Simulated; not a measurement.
# PbGeS4Li2, a composed functional: a self-consistent calculation at fixed positions

Program: an electronic-structure code (development build), plane waves with its own PAW datasets. The cell matches entry 4002652 of the Crystallography Open Database, at 0.991 times its volume per atom.

## Input

Lengths are in Å, energies in eV and positions fractional. Keys for the starting density, mixing and convergence are left out.

```yaml
crystal:
  lattice:
    - [-3.25169803, 3.25169803, 3.86884463]
    - [3.25169803, -3.25169803, 3.86884463]
    - [3.25169803, 3.25169803, -3.86884463]
  atoms:
    - { symbol: Pb, position: [0.0, 0.0, 0.0] }
    - { symbol: Ge, position: [0.5, 0.5, 0.0] }
    - { symbol: S, position: [0.4654, 0.4654, 0.606] }
    - { symbol: S, position: [0.5346, 0.1406, 0.0] }
    - { symbol: S, position: [0.8594, 0.8594, 0.394] }
    - { symbol: S, position: [0.1406, 0.5346, 0.0] }
    - { symbol: Li, position: [0.75, 0.25, 0.5] }
    - { symbol: Li, position: [0.25, 0.75, 0.5] }
kpoints:
  mp_grid: { grid: [4, 4, 4], shift: [0.0, 0.0, 0.0] }
magnetization:
  spin_polarized: false
scf:
  occupations: { method: fermi_dirac }
  lower_state_search: "off"
hamiltonian:
  pseudopotentials: { kind: paw }
  xc: { exchange: r2scan, correlation: pbe }
basis:
  ecutwfc: 500
```

## Result

- Free energy: -20263.3089 eV per cell, -2532.9136 eV per atom (its zero depends on the PAW datasets)
- Energy extrapolated to zero smearing: -20263.3089 eV per cell
- Valence electrons: 58
- k-points at the start of the run: 13
- Spin: not polarised

Electrons near each atom are the smooth valence density's integral over a sphere (radii in Å: Pb 1.40, Ge 1.40, S 1.32, Li 1.40). The spheres may overlap, only waves up to 11 Å⁻¹ are summed, and the values aren't ionic charges.

| Atom | Electrons |
|---|---|
| Pb 1 | 11.75 |
| Ge 2 | 13.43 |
| S 3 | 5.43 |
| S 4 | 5.43 |
| S 5 | 5.43 |
| S 6 | 5.43 |
| Li 7 | 2.84 |
| Li 8 | 2.84 |

Long-wave Fourier components of the smooth valence density, as its integral over the cell times exp(-iG·r), in electrons:

| h k l | d, Å | Re | Im |
|---|---|---|---|
| 1 0 0 | 4.979 | -4.23 | 0.00 |
| 0 1 0 | 4.979 | -4.23 | 0.00 |
| 0 1 -1 | 4.979 | -4.23 | 0.00 |
| 1 0 -1 | 4.979 | -4.23 | 0.00 |
| 0 0 1 | 4.599 | 19.0 | 0.00 |
| 1 -1 0 | 4.599 | 19.0 | 0.00 |
| 1 1 -1 | 3.869 | 8.96 | 0.00 |
| 1 -1 1 | 3.252 | 12.3 | 0.00 |
| 1 -1 -1 | 3.252 | 12.3 | 0.00 |
| 1 1 0 | 2.961 | 20.1 | 8.36 |
| 1 1 -2 | 2.961 | 20.1 | 8.36 |
| 2 0 -1 | 2.961 | 20.1 | -8.36 |
| 0 2 -1 | 2.961 | 20.1 | -8.36 |
| 0 1 1 | 2.722 | -1.11 | -4.53 |

This state isn't known to be the ground state.
